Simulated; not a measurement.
# PdHg2Cl6, HSE06: a self-consistent calculation at fixed positions

Program: an electronic-structure code (development build), plane waves with its own PAW datasets. The cell is a known structure type with other elements put in, then strained and with its atoms displaced. It was generated, and needn't be a real material.

## Input

Lengths are in Å, energies in eV and positions fractional. Keys for the starting density, mixing and convergence are left out.

```yaml
crystal:
  lattice:
    - [-0.047109, 4.684759, 4.671191]
    - [4.723911, -0.038552, 4.662633]
    - [4.764139, 4.716429, -0.07878]
  atoms:
    - { symbol: Pd, position: [0.985222, 0.98221, 0.019557] }
    - { symbol: Hg, position: [0.309698, 0.177352, 0.256322] }
    - { symbol: Hg, position: [0.765173, 0.739886, 0.75395] }
    - { symbol: Cl, position: [0.769985, 0.250225, 0.24489] }
    - { symbol: Cl, position: [0.242118, 0.770535, 0.255447] }
    - { symbol: Cl, position: [0.250244, 0.793813, 0.77047] }
    - { symbol: Cl, position: [0.748449, 0.288951, 0.745813] }
    - { symbol: Cl, position: [0.23836, 0.207156, 0.76782] }
    - { symbol: Cl, position: [0.725719, 0.83996, 0.234244] }
kpoints:
  mp_grid: { grid: [2, 2, 2], shift: [0, 0, 0] }
magnetization:
  spin_polarized: false
scf:
  occupations: { method: fermi_dirac, width: 0.0571 }
hamiltonian:
  pseudopotentials: { kind: paw }
  xc: hse06
basis:
  ecutwfc: 420
```

## Result

The hybrid ran on the mesh above. Its free energy and density were then corrected to a 4×4×3 mesh, by adding the change that a PBE run showed between the two meshes.

- Free energy: -41088.6280 eV per cell, -4565.4031 eV per atom (its zero depends on the PAW datasets)
- Valence electrons: 100
- k-points at the start of the run: 8
- Spin: not polarised

Electrons near each atom are the smooth valence density's integral over a sphere (radii in Å: Pd 1.40, Hg 1.40, Cl 1.28). The spheres may overlap, only waves up to 11 Å⁻¹ are summed, and the values aren't ionic charges.

| Atom | Electrons |
|---|---|
| Pd 1 | 18.19 |
| Hg 2 | 18.28 |
| Hg 3 | 18.32 |
| Cl 4 | 6.19 |
| Cl 5 | 6.18 |
| Cl 6 | 6.35 |
| Cl 7 | 6.14 |
| Cl 8 | 6.26 |
| Cl 9 | 6.69 |

Long-wave Fourier components of the smooth valence density, as its integral over the cell times exp(-iG·r), in electrons:

| h k l | d, Å | Re | Im |
|---|---|---|---|
| 0 0 1 | 5.521 | 16.9 | -1.76 |
| 1 0 0 | 5.471 | 11.2 | 2.53 |
| 0 1 0 | 5.459 | 27.1 | 2.60 |
| 1 1 1 | 5.399 | 18.8 | 0.40 |
| 0 1 1 | 4.767 | -6.18 | -8.98 |
| 1 0 1 | 4.720 | -5.93 | 7.67 |
| 1 1 0 | 4.705 | -6.98 | -1.21 |
| 1 0 -1 | 3.380 | 30.5 | -3.37 |
| 0 1 -1 | 3.357 | 30.7 | 12.3 |
| 1 -1 0 | 3.357 | 26.1 | -12.9 |
| 1 1 2 | 3.351 | 31.8 | 1.66 |
| 1 2 1 | 3.318 | 31.7 | 10.2 |
| 2 1 1 | 3.308 | 30.0 | -6.20 |
| 0 1 2 | 2.886 | 3.53 | -1.76 |

This state isn't known to be the ground state.
